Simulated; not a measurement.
# ZnSiLi2, BLYP: a self-consistent calculation at fixed positions

Program: an electronic-structure code (development build), plane waves with its own PAW datasets. The cell is a known structure type with other elements put in, at an estimated volume. It was generated, and needn't be a real material.

## Input

Lengths are in Å, energies in eV and positions fractional. Keys for the starting density, mixing and convergence are left out.

```yaml
crystal:
  lattice:
    - [0.0, 3.037074, 3.037074]
    - [3.037074, 0.0, 3.037074]
    - [3.037074, 3.037074, 0.0]
  atoms:
    - { symbol: Zn, position: [0.75, 0.75, 0.75] }
    - { symbol: Si, position: [0.5, 0.5, 0.5] }
    - { symbol: Li, position: [0.0, 0.0, 0.0] }
    - { symbol: Li, position: [0.25, 0.25, 0.25] }
kpoints:
  mp_grid: { grid: [5, 5, 5], shift: [0.0, 0.0, 0.0] }
magnetization:
  spin_polarized: false
scf:
  occupations: { method: gaussian, width: 0.0166 }
  lower_state_search: "off"
hamiltonian:
  pseudopotentials: { kind: paw }
  xc: blyp
basis:
  ecutwfc: 420
```

## Result

- Free energy: -4378.8114 eV per cell, -1094.7028 eV per atom (its zero depends on the PAW datasets)
- Energy extrapolated to zero smearing: -4378.8114 eV per cell
- Valence electrons: 22
- k-points at the start of the run: 10
- Spin: not polarised

Electrons near each atom are the smooth valence density's integral over a sphere (radii in Å: Zn 1.40, Si 1.40, Li 1.40). The spheres may overlap, only waves up to 11 Å⁻¹ are summed, and the values aren't ionic charges.

| Atom | Electrons |
|---|---|
| Zn 1 | 11.37 |
| Si 2 | 3.38 |
| Li 3 | 2.82 |
| Li 4 | 2.87 |

Long-wave Fourier components of the smooth valence density, as the integral over the cell of the density times exp(-iG·r), in electrons:

| h k l | d, Å | Re | Im |
|---|---|---|---|
| 0 1 0 | 3.507 | 0.35 | 7.14 |
| 1 0 0 | 3.507 | 0.35 | 7.14 |
| 0 0 1 | 3.507 | 0.35 | 7.14 |
| 1 1 1 | 3.507 | 0.35 | -7.14 |
| 0 1 1 | 3.037 | -7.35 | 0.00 |
| 1 0 1 | 3.037 | -7.35 | 0.00 |
| 1 1 0 | 3.037 | -7.35 | 0.00 |
| 1 -1 0 | 2.147 | 9.91 | 0.00 |
| 0 1 -1 | 2.147 | 9.91 | 0.00 |
| 1 0 -1 | 2.147 | 9.91 | 0.00 |
| 1 2 1 | 2.147 | 9.91 | 0.00 |
| 2 1 1 | 2.147 | 9.91 | 0.00 |
| 1 1 2 | 2.147 | 9.91 | 0.00 |
| 0 1 2 | 1.831 | 1.56 | -4.43 |

This state isn't known to be the ground state.
